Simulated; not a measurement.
# InRb2NaF6, PBE: a self-consistent calculation at fixed positions

Program: an electronic-structure code (development build), plane waves with its own PAW datasets. The cell is a known structure type with other elements put in, then strained and with its atoms displaced. It was generated, and needn't be a real material.

## Input

Lengths are in Å, energies in eV and positions fractional. Keys for the starting density, mixing and convergence are left out.

```yaml
crystal:
  lattice:
    - [-0.08239, 4.653767, 4.312822]
    - [4.259074, -0.060482, 4.290914]
    - [4.237701, 4.610486, -0.039109]
  atoms:
    - { symbol: In, position: [0.024479, 0.996258, 0.988173] }
    - { symbol: Rb, position: [0.26136, 0.248729, 0.246035] }
    - { symbol: Rb, position: [0.74242, 0.735521, 0.768389] }
    - { symbol: Na, position: [0.478365, 0.531948, 0.509072] }
    - { symbol: F, position: [0.771648, 0.217933, 0.253603] }
    - { symbol: F, position: [0.256636, 0.74812, 0.22207] }
    - { symbol: F, position: [0.23824, 0.766774, 0.734688] }
    - { symbol: F, position: [0.773483, 0.212995, 0.772975] }
    - { symbol: F, position: [0.223312, 0.276722, 0.72555] }
    - { symbol: F, position: [0.751775, 0.722809, 0.266374] }
kpoints:
  mp_grid: { grid: [4, 4, 4], shift: [0.0, 0.0, 0.0] }
magnetization:
  spin_polarized: false
scf:
  occupations: { method: fermi_dirac }
  lower_state_search: "off"
hamiltonian:
  pseudopotentials: { kind: paw }
  xc: pbe
basis:
  ecutwfc: 420
```

## Result

- Free energy: -18479.1990 eV per cell, -1847.9199 eV per atom (its zero depends on the PAW datasets)
- Energy extrapolated to zero smearing: -18479.1990 eV per cell
- Valence electrons: 82
- k-points at the start of the run: 36
- Spin: not polarised

Electrons near each atom are the smooth valence density's integral over a sphere (radii in Å: In 1.40, Rb 1.40, Na 1.40, F 0.96). The spheres may overlap, only waves up to 11 Å⁻¹ are summed, and the values aren't ionic charges.

| Atom | Electrons |
|---|---|
| In 1 | 11.47 |
| Rb 2 | 7.45 |
| Rb 3 | 7.45 |
| Na 4 | 8.69 |
| F 5 | 6.68 |
| F 6 | 6.68 |
| F 7 | 6.72 |
| F 8 | 6.68 |
| F 9 | 6.70 |
| F 10 | 6.68 |

Long-wave Fourier components of the smooth valence density, as its integral over the cell times exp(-iG·r), in electrons:

| h k l | d, Å | Re | Im |
|---|---|---|---|
| 1 0 0 | 5.155 | 4.80 | -2.52 |
| 0 1 0 | 5.117 | 3.18 | 2.05 |
| 0 0 1 | 5.091 | 2.85 | 1.07 |
| 1 1 1 | 5.028 | 4.57 | 0.54 |
| 1 0 1 | 4.661 | 17.7 | 2.93 |
| 1 1 0 | 4.321 | 17.8 | -2.61 |
| 0 1 1 | 4.288 | 17.5 | -0.03 |
| 1 -1 0 | 3.193 | 12.2 | 4.49 |
| 0 1 -1 | 3.175 | 12.7 | -1.32 |
| 2 1 1 | 3.163 | 12.3 | -2.93 |
| 1 1 2 | 3.120 | 12.1 | -1.75 |
| 1 0 -1 | 3.066 | 11.2 | -1.21 |
| 1 2 1 | 3.022 | 11.3 | -2.49 |
| 2 0 1 | 2.787 | 4.11 | -2.07 |

This state isn't known to be the ground state.
